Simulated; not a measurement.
# Rb2H2F4, PBE: a self-consistent calculation at fixed positions

Program: an electronic-structure code (development build), plane waves with its own PAW datasets. The cell is a known structure type with other elements put in, then strained and with its atoms displaced. It was generated, and needn't be a real material.

## Input

Lengths are in Å, energies in eV and positions fractional. Keys for the starting density, mixing and convergence are left out.

```yaml
crystal:
  lattice:
    - [-3.024095, 2.975404, 3.625551]
    - [3.001682, -2.962184, 3.595883]
    - [3.031927, 2.970017, -3.614543]
  atoms:
    - { symbol: Rb, position: [0.002452, 0.999109, 0.997903] }
    - { symbol: Rb, position: [0.496026, 0.501746, 0.002068] }
    - { symbol: H, position: [0.499596, 0.001884, 0.50106] }
    - { symbol: H, position: [0.997912, 0.498989, 0.495128] }
    - { symbol: F, position: [0.634052, 0.133918, 0.775935] }
    - { symbol: F, position: [0.142027, 0.363103, 0.50398] }
    - { symbol: F, position: [0.36162, 0.867179, 0.224889] }
    - { symbol: F, position: [0.859014, 0.640435, 0.498871] }
kpoints:
  mp_grid: { grid: [4, 4, 4], shift: [0.5, 0.5, 0.5] }
magnetization:
  spin_polarized: false
scf:
  occupations: { method: cold, width: 0.0288 }
  lower_state_search: "off"
hamiltonian:
  pseudopotentials: { kind: paw }
  xc: pbe
basis:
  ecutwfc: 420
```

## Result

- Free energy: -9803.5005 eV per cell, -1225.4376 eV per atom (its zero depends on the PAW datasets)
- Energy extrapolated to zero smearing: -9803.5005 eV per cell
- Valence electrons: 48
- k-points at the start of the run: 32
- Spin: not polarised

Electrons near each atom are the smooth valence density's integral over a sphere (radii in Å: Rb 1.40, H 0.66, F 0.96). The spheres may overlap, only waves up to 11 Å⁻¹ are summed, and the values aren't ionic charges.

| Atom | Electrons |
|---|---|
| Rb 1 | 7.69 |
| Rb 2 | 7.69 |
| H 3 | 0.84 |
| H 4 | 0.80 |
| F 5 | 6.80 |
| F 6 | 6.79 |
| F 7 | 6.81 |
| F 8 | 6.80 |

Long-wave Fourier components of the smooth valence density, as the integral over the cell of the density times exp(-iG·r), in electrons:

| h k l | d, Å | Re | Im |
|---|---|---|---|
| 1 0 -1 | 4.644 | -0.02 | -0.31 |
| 0 1 0 | 4.616 | 0.33 | 0.15 |
| 1 0 0 | 4.598 | -0.33 | -0.39 |
| 0 1 -1 | 4.582 | 0.06 | -0.09 |
| 0 0 1 | 4.240 | -0.07 | 0.09 |
| 1 -1 0 | 4.229 | 0.28 | -0.12 |
| 1 1 -1 | 3.611 | 35.6 | 0.10 |
| 1 -1 -1 | 3.017 | 5.94 | 0.01 |
| 1 -1 1 | 2.973 | 5.07 | 0.06 |
| 2 0 -1 | 2.756 | -1.82 | -0.24 |
| 1 1 -2 | 2.751 | -1.75 | 0.03 |
| 1 1 0 | 2.747 | -2.53 | 0.17 |
| 0 2 -1 | 2.737 | -1.87 | -0.01 |
| 1 0 -2 | 2.526 | 15.1 | -0.07 |

This state isn't known to be the ground state.
